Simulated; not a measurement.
# NiSnF6, PBE +U: a self-consistent calculation at fixed positions

Program: an electronic-structure code (development build), plane waves with its own PAW datasets. The cell is strained, with displaced atoms. It was generated, and needn't be a real material.

## Input

Lengths are in Å, energies in eV and positions fractional. Keys for the starting density, mixing and convergence are left out.

```yaml
crystal:
  lattice:
    - [2.543852, 4.413152, 0.034375]
    - [-2.607971, 4.450171, -0.004747]
    - [-2.551762, 1.510959, 4.582489]
  atoms:
    - { symbol: Ni, position: [0.522527, 0.005055, 0.497314], spin: -0.84 }
    - { symbol: Sn, position: [0.981037, 0.007643, 0.005739] }
    - { symbol: F, position: [0.42737, 0.552778, 0.233818] }
    - { symbol: F, position: [0.99872, 0.189272, 0.236055] }
    - { symbol: F, position: [0.814547, 0.790384, 0.222101] }
    - { symbol: F, position: [0.575001, 0.432708, 0.761957] }
    - { symbol: F, position: [0.956347, 0.828153, 0.765558] }
    - { symbol: F, position: [0.196259, 0.230929, 0.72509] }
kpoints:
  mp_grid: { grid: [4, 5, 4], shift: [0.5, 0.5, 0.5] }
magnetization:
  spin_polarized: true
scf:
  occupations: { method: fermi_dirac }
  lower_state_search: "off"
hamiltonian:
  pseudopotentials: { kind: paw }
  xc: pbe
  hubbard:
    projectors: all-electron-ortho-atomic
    sites: [{ species: Ni, l: d, u_eff: 6.0 }]
basis:
  ecutwfc: 420
```

## Result

- Free energy: -16711.3566 eV per cell, -2088.9196 eV per atom (its zero depends on the PAW datasets)
- Valence electrons: 74
- Spin: collinear
- Total spin moment of the cell: about -2.0 μB

Electrons near each atom are the smooth valence density's integral over a sphere (radii in Å: Ni 1.38, Sn 1.40, F 0.96). The spheres may overlap, only waves up to 11 Å⁻¹ are summed, and the values aren't ionic charges. The spin moments are the program's own, from other spheres that don't overlap.

| Atom | Electrons | Spin moment, μB |
|---|---|---|
| Ni 1 | 16.45 | -1.81 |
| Sn 2 | 13.46 | 0.00 |
| F 3 | 6.68 | -0.02 |
| F 4 | 6.73 | -0.01 |
| F 5 | 6.85 | -0.01 |
| F 6 | 6.73 | -0.01 |
| F 7 | 6.73 | -0.02 |
| F 8 | 6.67 | -0.02 |

Eigenvalues of the Hubbard occupation matrices (spin up; spin down):

- Ni 1 3d: 0.06 0.06 1.00 1.00 1.00; 1.00 1.00 1.00 1.00 1.00

Long-wave Fourier components of the smooth valence density, as the integral over the cell of the density times exp(-iG·r), in electrons:

| h k l | d, Å | Re | Im |
|---|---|---|---|
| 0 0 1 | 4.597 | -2.48 | -0.56 |
| 0 1 1 | 4.250 | 0.02 | 1.50 |
| 1 0 0 | 4.234 | 0.72 | 4.95 |
| 1 1 0 | 4.210 | 0.86 | 5.15 |
| 0 1 0 | 3.775 | 19.9 | -1.89 |
| 1 1 1 | 3.739 | 20.8 | -2.35 |
| 1 0 -1 | 3.697 | 19.4 | 1.70 |
| 1 0 1 | 2.742 | 23.8 | 0.21 |
| 0 1 2 | 2.720 | 22.4 | -0.24 |
| 1 1 -1 | 2.712 | 24.5 | 0.79 |
| 1 2 1 | 2.579 | 6.42 | -2.43 |
| 1 -1 -1 | 2.575 | 6.56 | -1.45 |
| 2 1 0 | 2.547 | 3.87 | -1.30 |
| 0 1 -1 | 2.359 | -9.63 | 2.04 |

This state isn't known to be the ground state.
